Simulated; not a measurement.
# O2Zn2P4, a composed functional: a self-consistent calculation at fixed positions

Program: an electronic-structure code (development build), plane waves with its own PAW datasets. The cell is a known structure type with other elements put in, at an estimated volume. It was generated, and needn't be a real material.

## Input

Lengths are in Å, energies in eV and positions fractional. Keys for the starting density, mixing and convergence are left out.

```yaml
crystal:
  lattice:
    - [0.0, 5.085244, 0.0]
    - [5.085244, 0.0, 0.0]
    - [2.542622, 2.542622, -5.010735]
  atoms:
    - { symbol: O, position: [0.5, 0.5, 0.0] }
    - { symbol: O, position: [0.25, 0.75, 0.5] }
    - { symbol: Zn, position: [0.0, 0.0, 0.0] }
    - { symbol: Zn, position: [0.75, 0.25, 0.5] }
    - { symbol: P, position: [0.375, 0.389, 0.75] }
    - { symbol: P, position: [0.611, 0.125, 0.25] }
    - { symbol: P, position: [0.875, 0.861, 0.75] }
    - { symbol: P, position: [0.139, 0.625, 0.25] }
kpoints:
  mp_grid: { grid: [3, 3, 2], shift: [0, 0, 0] }
magnetization:
  spin_polarized: false
scf:
  occupations: { method: fermi_dirac }
hamiltonian:
  pseudopotentials: { kind: paw }
  xc:
    exchange: pbe
    correlation: pbe
    exx: { coeff: 0.365, omega: 0.251 }
basis:
  ecutwfc: 420
```

## Result

The hybrid ran on the mesh above. Its free energy and density were then corrected to a 4×4×4 mesh, by adding the change that a PBE run showed between the two meshes.

- Free energy: -10787.3039 eV per cell, -1348.4130 eV per atom (its zero depends on the PAW datasets)
- Valence electrons: 56
- k-points at the start of the run: 8
- Spin: not polarised

Electrons near each atom are the smooth valence density's integral over a sphere (radii in Å: O 0.95, Zn 1.40, P 1.39). The spheres may overlap, only waves up to 11 Å⁻¹ are summed, and the values aren't ionic charges.

| Atom | Electrons |
|---|---|
| O 1 | 5.49 |
| O 2 | 5.49 |
| Zn 3 | 11.99 |
| Zn 4 | 11.99 |
| P 5 | 4.39 |
| P 6 | 4.39 |
| P 7 | 4.39 |
| P 8 | 4.39 |

Long-wave Fourier components of the smooth valence density, as its integral over the cell times exp(-iG·r), in electrons:

| h k l | d, Å | Re | Im |
|---|---|---|---|
| 0 1 0 | 4.535 | 4.56 | -4.56 |
| 0 1 1 | 4.535 | 4.56 | 4.56 |
| 1 0 0 | 4.535 | 4.56 | 4.56 |
| 1 0 1 | 4.535 | 4.56 | -4.56 |
| 1 1 0 | 2.921 | 25.2 | 6.26 |
| 1 1 2 | 2.921 | 25.2 | -6.27 |
| 1 -1 1 | 2.921 | 25.2 | 6.26 |
| 1 -1 -1 | 2.921 | 25.2 | -6.26 |
| 0 1 2 | 2.792 | 4.28 | -4.28 |
| 0 1 -1 | 2.792 | 4.28 | 4.28 |
| 1 0 2 | 2.792 | 4.28 | 4.28 |
| 1 0 -1 | 2.792 | 4.28 | -4.28 |
| 0 2 1 | 2.543 | 18.8 | 0.00 |
| 2 0 1 | 2.543 | 18.8 | 0.00 |

This state isn't known to be the ground state.
